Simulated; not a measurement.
# Tl4V2O7F, r2SCAN: a self-consistent calculation at fixed positions

Program: an electronic-structure code (development build), plane waves with its own PAW datasets. The cell is a crystal's, with a point defect. It was generated, and needn't be a real material.

## Input

Lengths are in Å, energies in eV and positions fractional. Keys for the starting density, mixing and convergence are left out.

```yaml
crystal:
  lattice:
    - [3.190987, 5.247824, 0.10677]
    - [-3.227925, 5.26915, 0.042765]
    - [0.083333, 0.112405, 8.119231]
  atoms:
    - { symbol: Tl, position: [0.333366, 0.308911, 0.57387] }
    - { symbol: Tl, position: [0.690441, 0.641407, 0.423441] }
    - { symbol: Tl, position: [0.337945, 0.341551, 0.090771] }
    - { symbol: Tl, position: [0.660186, 0.674583, 0.920621] }
    - { symbol: V, position: [0.995856, 0.996436, 0.27861] }
    - { symbol: V, position: [0.984682, 0.026444, 0.731761] }
    - { symbol: O, position: [0.009746, 0.989364, 0.492127] }
    - { symbol: O, position: [0.133266, 0.691361, 0.781203] }
    - { symbol: O, position: [0.133211, 0.202853, 0.80311] }
    - { symbol: O, position: [0.674575, 0.113474, 0.764164] }
    - { symbol: O, position: [0.872676, 0.289336, 0.193945] }
    - { symbol: O, position: [0.309594, 0.824785, 0.202033] }
    - { symbol: O, position: [0.859542, 0.848811, 0.1941] }
    - { symbol: F, position: [0.59481, 0.513973, 0.659969] }
kpoints:
  mp_grid: { grid: [4, 4, 3], shift: [0.5, 0.0, 0.0] }
magnetization:
  spin_polarized: false
scf:
  occupations: { method: fermi_dirac, width: 0.0167 }
  lower_state_search: "off"
hamiltonian:
  pseudopotentials: { kind: paw }
  xc: r2scan
basis:
  ecutwfc: 500
```

## Result

- Free energy: -56459.8298 eV per cell, -4032.8450 eV per atom (its zero depends on the PAW datasets)
- Energy extrapolated to zero smearing: -56459.8245 eV per cell
- Valence electrons: 127
- k-points at the start of the run: 24
- Spin: not polarised

Electrons near each atom are the smooth valence density's integral over a sphere (radii in Å: Tl 1.40, V 1.40, O 0.95, F 0.96). The spheres may overlap, only waves up to 11 Å⁻¹ are summed, and the values aren't ionic charges.

| Atom | Electrons |
|---|---|
| Tl 1 | 11.13 |
| Tl 2 | 11.09 |
| Tl 3 | 11.06 |
| Tl 4 | 11.08 |
| V 5 | 14.44 |
| V 6 | 13.26 |
| O 7 | 5.74 |
| O 8 | 5.51 |
| O 9 | 5.59 |
| O 10 | 5.63 |
| O 11 | 5.61 |
| O 12 | 5.56 |
| O 13 | 5.68 |
| F 14 | 6.68 |

Long-wave Fourier components of the smooth valence density, as its integral over the cell times exp(-iG·r), in electrons:

| h k l | d, Å | Re | Im |
|---|---|---|---|
| 0 0 1 | 8.116 | -4.26 | 5.21 |
| 0 1 0 | 5.496 | 8.18 | -1.30 |
| 1 0 0 | 5.460 | 12.2 | 5.00 |
| 1 1 0 | 5.257 | 17.2 | -2.78 |
| 1 0 1 | 4.599 | -1.85 | -7.57 |
| 0 1 -1 | 4.556 | -10.5 | 5.94 |
| 0 1 1 | 4.545 | 4.80 | -2.39 |
| 1 1 1 | 4.470 | -10.7 | 1.30 |
| 1 0 -1 | 4.465 | -4.72 | 2.93 |
| 1 1 -1 | 4.356 | -5.03 | 1.97 |
| 0 0 2 | 4.058 | -23.3 | -7.87 |
| 1 0 2 | 3.308 | -38.5 | 4.78 |
| 0 1 -2 | 3.269 | -4.98 | -3.53 |
| 0 1 2 | 3.260 | -41.1 | 5.41 |

This state isn't known to be the ground state.
